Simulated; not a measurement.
# Au10Zn20Cu10, a composed functional: a self-consistent calculation at fixed positions

Program: an electronic-structure code (development build), plane waves with its own PAW datasets. The cell is a slab in vacuum. It was generated, and needn't be a real material.

## Input

Lengths are in Å, energies in eV and positions fractional. Keys for the starting density, mixing and convergence are left out.

```yaml
crystal:
  lattice:
    - [4.348073, 0.0, 0.0]
    - [2.143619, 3.818418, 0.0]
    - [0.0, 0.0, 51.26210322]
  atoms:
    - { symbol: Au, position: [0.129226, 0.118274, 0.18358058] }
    - { symbol: Au, position: [0.468271, 0.452256, 0.25213792] }
    - { symbol: Au, position: [0.788694, 0.731414, 0.3180359] }
    - { symbol: Au, position: [0.134035, 0.107254, 0.38429821] }
    - { symbol: Au, position: [0.432743, 0.440021, 0.45882808] }
    - { symbol: Au, position: [0.728696, 0.784878, 0.52213703] }
    - { symbol: Au, position: [0.101195, 0.067174, 0.59462075] }
    - { symbol: Au, position: [0.426694, 0.398677, 0.66114728] }
    - { symbol: Au, position: [0.729739, 0.707231, 0.73099779] }
    - { symbol: Au, position: [0.085948, 0.057672, 0.79915203] }
    - { symbol: Zn, position: [0.442962, 0.455647, 0.19762859] }
    - { symbol: Zn, position: [0.779582, 0.798895, 0.26774152] }
    - { symbol: Zn, position: [0.104954, 0.095492, 0.33913318] }
    - { symbol: Zn, position: [0.442682, 0.42007, 0.40549919] }
    - { symbol: Zn, position: [0.770482, 0.779528, 0.47022755] }
    - { symbol: Zn, position: [0.082909, 0.074563, 0.54250566] }
    - { symbol: Zn, position: [0.388571, 0.448247, 0.61477476] }
    - { symbol: Zn, position: [0.720371, 0.759983, 0.67789434] }
    - { symbol: Zn, position: [0.066281, 0.100829, 0.74680789] }
    - { symbol: Zn, position: [0.428267, 0.353548, 0.81676481] }
    - { symbol: Zn, position: [0.72928, 0.823633, 0.1658145] }
    - { symbol: Zn, position: [0.129954, 0.1071, 0.23631429] }
    - { symbol: Zn, position: [0.424861, 0.465344, 0.29902176] }
    - { symbol: Zn, position: [0.773197, 0.754154, 0.36984349] }
    - { symbol: Zn, position: [0.141437, 0.047073, 0.43957586] }
    - { symbol: Zn, position: [0.410518, 0.44702, 0.50885283] }
    - { symbol: Zn, position: [0.792598, 0.702779, 0.57519449] }
    - { symbol: Zn, position: [0.066099, 0.103412, 0.64356607] }
    - { symbol: Zn, position: [0.422305, 0.388651, 0.713936] }
    - { symbol: Zn, position: [0.727419, 0.739741, 0.78118396] }
    - { symbol: Cu, position: [0.802265, 0.785893, 0.21559847] }
    - { symbol: Cu, position: [0.131942, 0.106166, 0.28188332] }
    - { symbol: Cu, position: [0.448521, 0.427677, 0.3560146] }
    - { symbol: Cu, position: [0.799021, 0.750985, 0.42284233] }
    - { symbol: Cu, position: [0.048653, 0.165236, 0.49062774] }
    - { symbol: Cu, position: [0.455666, 0.402573, 0.56154055] }
    - { symbol: Cu, position: [0.760814, 0.7522, 0.62874252] }
    - { symbol: Cu, position: [0.065244, 0.078262, 0.69719526] }
    - { symbol: Cu, position: [0.395997, 0.389858, 0.7643891] }
    - { symbol: Cu, position: [0.72379, 0.736312, 0.8341855] }
kpoints:
  mp_grid: { grid: [5, 5, 1], shift: [0.5, 0.5, 0.0] }
magnetization:
  spin_polarized: false
scf:
  occupations: { method: fermi_dirac }
  lower_state_search: "off"
hamiltonian:
  pseudopotentials: { kind: paw }
  xc: { exchange: r2scan, correlation: pbesol }
efield:
  axis: 3
  dipole_correction: true
basis:
  ecutwfc: 500
```

## Result

- Free energy: -264746.8510 eV per cell, -6618.6713 eV per atom (its zero depends on the PAW datasets)
- Energy extrapolated to zero smearing: -264746.6736 eV per cell
- Valence electrons: 620
- k-points at the start of the run: 13
- Spin: not polarised

Electrons near each atom are the smooth valence density's integral over a sphere (radii in Å: Au 1.40, Zn 1.40, Cu 1.40). The spheres may overlap, only waves up to 11 Å⁻¹ are summed, and the values aren't ionic charges.

| Atom | Electrons |
|---|---|
| Au 1 | 17.97 |
| Au 2 | 18.07 |
| Au 3 | 18.01 |
| Au 4 | 18.07 |
| Au 5 | 18.03 |
| Au 6 | 18.03 |
| Au 7 | 18.01 |
| Au 8 | 18.08 |
| Au 9 | 18.05 |
| Au 10 | 17.94 |
| Zn 11 | 11.33 |
| Zn 12 | 11.46 |
| Zn 13 | 11.49 |
| Zn 14 | 11.34 |
| Zn 15 | 11.52 |
| Zn 16 | 11.31 |
| Zn 17 | 11.52 |
| Zn 18 | 11.37 |
| Zn 19 | 11.46 |
| Zn 20 | 11.25 |
| Zn 21 | 11.14 |
| Zn 22 | 11.43 |
| Zn 23 | 11.45 |
| Zn 24 | 11.44 |
| Zn 25 | 11.37 |
| Zn 26 | 11.46 |
| Zn 27 | 11.32 |
| Zn 28 | 11.45 |
| Zn 29 | 11.40 |
| Zn 30 | 11.36 |
| Cu 31 | 18.47 |
| Cu 32 | 18.61 |
| Cu 33 | 18.53 |
| Cu 34 | 18.53 |
| Cu 35 | 18.55 |
| Cu 36 | 18.48 |
| Cu 37 | 18.57 |
| Cu 38 | 18.48 |
| Cu 39 | 18.52 |
| Cu 40 | 18.15 |

Long-wave Fourier components of the smooth valence density, as its integral over the cell times exp(-iG·r), in electrons:

| h k l | d, Å | Re | Im |
|---|---|---|---|
| 0 0 1 | 51.262 | -240 | 1.83 |
| 0 0 2 | 25.631 | -133 | 1.35 |
| 0 0 3 | 17.087 | -15.8 | 1.36 |
| 0 0 4 | 12.816 | 52.1 | 1.19 |
| 0 0 5 | 10.252 | 54.4 | -7.60 |
| 0 0 6 | 8.544 | 15.2 | 1.56 |
| 0 0 7 | 7.323 | -27.3 | 0.55 |
| 0 0 8 | 6.408 | -20.1 | 3.55 |
| 0 0 9 | 5.696 | -25.7 | -2.37 |
| 0 0 10 | 5.126 | 2.12 | 10.2 |
| 0 0 11 | 4.660 | 43.8 | -8.85 |
| 0 0 12 | 4.272 | 6.26 | -13.2 |
| 0 0 13 | 3.943 | -16.3 | 6.39 |
| 0 1 0 | 3.818 | 1.36 | 5.90 |

This state isn't known to be the ground state.
